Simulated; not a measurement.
# Cr4N4, a composed functional: a self-consistent calculation at fixed positions

Program: an electronic-structure code (development build), plane waves with its own PAW datasets. The cell is strained, with displaced atoms. It was generated, and needn't be a real material.

## Input

Lengths are in Å, energies in eV and positions fractional. Keys for the starting density, mixing and convergence are left out.

```yaml
crystal:
  lattice:
    - [-2.060412, -0.01678, 2.076109]
    - [2.072704, -4.01741, 2.121961]
    - [2.03962, 3.950766, 2.021756]
  atoms:
    - { symbol: Cr, position: [0.96506, 0.995392, 0.963393] }
    - { symbol: Cr, position: [0.04061, 0.524687, 0.519033] }
    - { symbol: Cr, position: [0.515633, 0.984592, 0.501188] }
    - { symbol: Cr, position: [0.535753, 0.511439, 0.962836] }
    - { symbol: "N", position: [0.071047, 0.248672, 0.735819] }
    - { symbol: "N", position: [0.92292, 0.751081, 0.234157] }
    - { symbol: "N", position: [0.503264, 0.213516, 0.203721] }
    - { symbol: "N", position: [0.479867, 0.713464, 0.730412] }
kpoints:
  mp_grid: { grid: [6, 4, 4], shift: [0.0, 0.0, 0.5] }
magnetization:
  spin_polarized: false
scf:
  occupations: { method: fermi_dirac }
  lower_state_search: "off"
hamiltonian:
  pseudopotentials: { kind: paw }
  xc: { exchange: r2scan, correlation: pbesol }
basis:
  ecutwfc: 500
```

## Result

- Free energy: -15090.5885 eV per cell, -1886.3236 eV per atom (its zero depends on the PAW datasets)
- Energy extrapolated to zero smearing: -15090.4150 eV per cell
- Valence electrons: 76
- k-points at the start of the run: 48
- Spin: not polarised

Electrons near each atom are the smooth valence density's integral over a sphere (radii in Å: Cr 1.40, N 1.02). The spheres may overlap, only waves up to 11 Å⁻¹ are summed, and the values aren't ionic charges.

| Atom | Electrons |
|---|---|
| Cr 1 | 14.46 |
| Cr 2 | 14.60 |
| Cr 3 | 14.36 |
| Cr 4 | 14.78 |
| N 5 | 5.17 |
| N 6 | 5.14 |
| N 7 | 5.01 |
| N 8 | 5.46 |

Long-wave Fourier components of the smooth valence density, as its integral over the cell times exp(-iG·r), in electrons:

| h k l | d, Å | Re | Im |
|---|---|---|---|
| 0 1 0 | 4.761 | 0.19 | 4.09 |
| 0 0 1 | 4.657 | 0.21 | 6.93 |
| 0 1 -1 | 3.983 | 0.35 | 0.51 |
| 1 0 0 | 2.925 | -0.94 | 2.44 |
| 0 1 1 | 2.918 | 0.11 | -4.72 |
| 1 1 0 | 2.507 | -2.13 | 3.01 |
| 1 -1 0 | 2.478 | 2.19 | 2.84 |
| 1 0 -1 | 2.478 | -2.59 | 4.25 |
| 1 0 1 | 2.476 | 2.26 | 5.91 |
| 0 2 -1 | 2.438 | -0.97 | -4.58 |
| 0 1 -2 | 2.396 | 1.17 | 0.80 |
| 0 2 0 | 2.381 | 20.4 | -4.12 |
| 1 1 -1 | 2.371 | 19.7 | -6.13 |
| 1 -1 1 | 2.345 | 19.9 | -0.19 |

This state isn't known to be the ground state.
